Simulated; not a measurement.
# Pt5Sr, PBE: a self-consistent calculation at fixed positions

Program: an electronic-structure code (development build), plane waves with its own PAW datasets. The cell is a crystal's, with a point defect. It was generated, and needn't be a real material.

## Input

Lengths are in Å, energies in eV and positions fractional. Keys for the starting density, mixing and convergence are left out.

```yaml
crystal:
  lattice:
    - [5.227877, -0.199102, 0.062404]
    - [-2.786366, 4.759868, 0.012321]
    - [0.05046, 0.040636, 4.481964]
  atoms:
    - { symbol: Pt, position: [0.501379, 0.993977, 0.49484] }
    - { symbol: Sr, position: [0.483129, 0.492325, 0.493396] }
    - { symbol: Pt, position: [0.000839, 0.495992, 0.517621] }
    - { symbol: Pt, position: [0.334741, 0.659807, 0.011348] }
    - { symbol: Pt, position: [0.675862, 0.333289, 0.981394] }
    - { symbol: Pt, position: [0.996399, 0.002044, 0.990947] }
kpoints:
  mp_grid: { grid: [4, 4, 4], shift: [0.5, 0.0, 0.5] }
magnetization:
  spin_polarized: false
scf:
  occupations: { method: fermi_dirac }
  lower_state_search: "off"
hamiltonian:
  pseudopotentials: { kind: paw }
  xc: pbe
basis:
  ecutwfc: 420
```

## Result

- Free energy: -66157.0219 eV per cell, -11026.1703 eV per atom (its zero depends on the PAW datasets)
- Energy extrapolated to zero smearing: -66156.9412 eV per cell
- Valence electrons: 100
- k-points at the start of the run: 32
- Spin: not polarised

Electrons near each atom are the smooth valence density's integral over a sphere (radii in Å: Pt 1.40, Sr 1.40). The spheres may overlap, only waves up to 11 Å⁻¹ are summed, and the values aren't ionic charges.

| Atom | Electrons |
|---|---|
| Pt 1 | 17.13 |
| Sr 2 | 8.71 |
| Pt 3 | 17.31 |
| Pt 4 | 17.04 |
| Pt 5 | 17.03 |
| Pt 6 | 16.62 |

Long-wave Fourier components of the smooth valence density, as its integral over the cell times exp(-iG·r), in electrons:

| h k l | d, Å | Re | Im |
|---|---|---|---|
| 1 -1 0 | 4.703 | -21.9 | 2.84 |
| 0 1 0 | 4.650 | -7.46 | -0.66 |
| 0 0 1 | 4.480 | 7.27 | 2.27 |
| 1 0 0 | 4.410 | -6.03 | 0.10 |
| 1 -1 1 | 3.263 | 20.0 | -0.92 |
| 0 1 1 | 3.259 | 6.59 | -1.30 |
| 1 -1 -1 | 3.225 | 16.1 | 0.73 |
| 0 1 -1 | 3.195 | 2.65 | 0.75 |
| 1 0 1 | 3.191 | 3.61 | 3.38 |
| 1 0 -1 | 3.097 | 7.24 | -1.20 |
| 1 -2 0 | 2.757 | 25.6 | -0.80 |
| 2 -1 0 | 2.608 | 24.2 | -1.90 |
| 1 1 0 | 2.581 | 13.1 | 0.01 |
| 1 -2 -1 | 2.353 | 27.7 | -3.23 |

This state isn't known to be the ground state.
